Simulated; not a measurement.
# DyRu3B2, PBE: a self-consistent calculation at fixed positions

Program: an electronic-structure code (development build), plane waves with its own PAW datasets. The cell is strained, with displaced atoms. It was generated, and needn't be a real material.

## Input

Lengths are in Å, energies in eV and positions fractional. Keys for the starting density, mixing and convergence are left out.

```yaml
crystal:
  lattice:
    - [5.432989, -0.085569, 0.030637]
    - [-2.7906, 4.682525, -0.064306]
    - [0.016818, -0.031052, 3.111312]
  atoms:
    - { symbol: Dy, position: [0.016494, 0.025418, 0.005852] }
    - { symbol: Ru, position: [0.455637, 0.945068, 0.477288] }
    - { symbol: Ru, position: [0.495273, 0.50201, 0.472243] }
    - { symbol: Ru, position: [0.022922, 0.524745, 0.440138] }
    - { symbol: B, position: [0.366835, 0.752966, 0.949162] }
    - { symbol: B, position: [0.675845, 0.333631, 0.072359] }
kpoints:
  mp_grid: { grid: [4, 4, 6], shift: [0.0, 0.5, 0.5] }
magnetization:
  spin_polarized: false
scf:
  occupations: { method: fermi_dirac }
  lower_state_search: "off"
hamiltonian:
  pseudopotentials: { kind: paw }
  xc: pbe
basis:
  ecutwfc: 420
```

## Result

- Free energy: -28548.4049 eV per cell, -4758.0675 eV per atom (its zero depends on the PAW datasets)
- Energy extrapolated to zero smearing: -28548.0093 eV per cell
- Valence electrons: 74
- k-points at the start of the run: 48
- Spin: not polarised

Electrons near each atom are the smooth valence density's integral over a sphere (radii in Å: Dy 1.40, Ru 1.40, B 1.15). The spheres may overlap, only waves up to 11 Å⁻¹ are summed, and the values aren't ionic charges.

| Atom | Electrons |
|---|---|
| Dy 1 | 18.03 |
| Ru 2 | 16.33 |
| Ru 3 | 15.42 |
| Ru 4 | 15.73 |
| B 5 | 4.09 |
| B 6 | 3.09 |

Long-wave Fourier components of the smooth valence density, as its integral over the cell times exp(-iG·r), in electrons:

| h k l | d, Å | Re | Im |
|---|---|---|---|
| 1 -1 0 | 4.752 | 0.42 | 1.79 |
| 0 1 0 | 4.637 | 1.40 | 4.25 |
| 1 0 0 | 4.623 | 1.10 | -7.09 |
| 0 0 1 | 3.111 | -13.3 | -7.55 |
| 1 -2 0 | 2.724 | 5.11 | 8.04 |
| 2 -1 0 | 2.715 | 5.12 | 1.84 |
| 1 1 0 | 2.651 | 6.34 | -6.31 |
| 1 -1 1 | 2.626 | 17.4 | 2.12 |
| 0 1 -1 | 2.608 | 18.8 | -8.99 |
| 1 0 -1 | 2.582 | 18.6 | 3.44 |
| 1 -1 -1 | 2.580 | 18.2 | -2.66 |
| 1 0 1 | 2.579 | 18.3 | 1.65 |
| 0 1 1 | 2.559 | 18.5 | -2.42 |
| 2 -2 0 | 2.376 | 32.4 | 0.76 |

This state isn't known to be the ground state.
